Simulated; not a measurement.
# Ni4O4H4F4, PBE +U: a self-consistent calculation at fixed positions

Program: an electronic-structure code (development build), plane waves with its own PAW datasets. The cell is a known structure type with other elements put in, at an estimated volume. It was generated, and needn't be a real material.

## Input

Lengths are in Å, energies in eV and positions fractional. Keys for the starting density, mixing and convergence are left out.

```yaml
crystal:
  lattice:
    - [9.63801915, 0.0, 0.0]
    - [0.0, 2.92311719, 0.0]
    - [0.0, 0.0, 4.44894615]
  atoms:
    - { symbol: Ni, position: [0.1322, 0.75, 0.5109] }
    - { symbol: Ni, position: [0.3678, 0.25, 0.0109] }
    - { symbol: Ni, position: [0.6322, 0.75, 0.9891] }
    - { symbol: Ni, position: [0.8678, 0.25, 0.4891] }
    - { symbol: O, position: [0.4517, 0.75, 0.7816] }
    - { symbol: O, position: [0.0483, 0.25, 0.2816] }
    - { symbol: O, position: [0.9517, 0.75, 0.7184] }
    - { symbol: O, position: [0.5483, 0.25, 0.2184] }
    - { symbol: H, position: [0.9247, 0.75, 0.916] }
    - { symbol: H, position: [0.5753, 0.25, 0.416] }
    - { symbol: H, position: [0.4247, 0.75, 0.584] }
    - { symbol: H, position: [0.0753, 0.25, 0.084] }
    - { symbol: F, position: [0.2047, 0.25, 0.7473] }
    - { symbol: F, position: [0.2953, 0.75, 0.2473] }
    - { symbol: F, position: [0.7047, 0.25, 0.7527] }
    - { symbol: F, position: [0.7953, 0.75, 0.2527] }
kpoints:
  mp_grid: { grid: [2, 6, 4], shift: [0.0, 0.0, 0.0] }
magnetization:
  spin_polarized: true
scf:
  occupations: { method: fermi_dirac }
hamiltonian:
  pseudopotentials: { kind: paw }
  xc: pbe
  hubbard:
    projectors: all-electron-ortho-atomic
    sites: [{ species: Ni, l: d, u_eff: 2.42 }]
basis:
  ecutwfc: 420
```

## Result

- Free energy: -28920.0515 eV per cell, -1807.5032 eV per atom (its zero depends on the PAW datasets)
- Energy extrapolated to zero smearing: -28920.0515 eV per cell
- Valence electrons: 128
- k-points at the start of the run: 28 (the crystal's symmetry wasn't imposed)
- Spin: collinear
- Total spin moment of the cell: about 0.0 μB

Electrons near each atom are the smooth valence density's integral over a sphere (radii in Å: Ni 1.38, O 0.95, H 0.66, F 0.96). The spheres may overlap, only waves up to 11 Å⁻¹ are summed, and the values aren't ionic charges. The spin moments are the program's own, from other spheres that don't overlap.

| Atom | Electrons | Spin moment, μB |
|---|---|---|
| Ni 1 | 18.27 | 1.61 |
| Ni 2 | 18.27 | -1.61 |
| Ni 3 | 18.27 | -1.61 |
| Ni 4 | 18.27 | 1.61 |
| O 5 | 6.00 | -0.07 |
| O 6 | 6.00 | 0.07 |
| O 7 | 6.00 | 0.07 |
| O 8 | 6.00 | -0.07 |
| H 9 | 1.20 | 0.00 |
| H 10 | 1.20 | 0.00 |
| H 11 | 1.20 | 0.00 |
| H 12 | 1.20 | 0.00 |
| F 13 | 6.79 | 0.03 |
| F 14 | 6.79 | -0.03 |
| F 15 | 6.79 | -0.03 |
| F 16 | 6.79 | 0.03 |

Long-wave Fourier components of the smooth valence density, as its integral over the cell times exp(-iG·r), in electrons:

| h k l | d, Å | Re | Im |
|---|---|---|---|
| 2 0 0 | 4.819 | -7.58 | 0.00 |
| 1 0 1 | 4.039 | -42.5 | 0.00 |
| 1 0 -1 | 4.039 | -42.5 | 0.00 |
| 2 0 1 | 3.269 | 4.45 | 0.00 |
| 2 0 -1 | 3.269 | -4.45 | 0.00 |
| 3 0 1 | 2.605 | 38.4 | 0.00 |
| 3 0 -1 | 2.605 | 38.4 | 0.00 |
| 2 1 0 | 2.499 | 28.0 | 0.00 |
| 2 -1 0 | 2.499 | -28.0 | 0.00 |
| 0 1 1 | 2.443 | -0.10 | 0.00 |
| 0 1 -1 | 2.443 | 0.10 | 0.00 |
| 4 0 0 | 2.409 | -34.5 | 0.00 |
| 1 1 1 | 2.368 | -34.4 | 0.00 |
| 1 1 -1 | 2.368 | -34.4 | 0.00 |

This state isn't known to be the ground state.
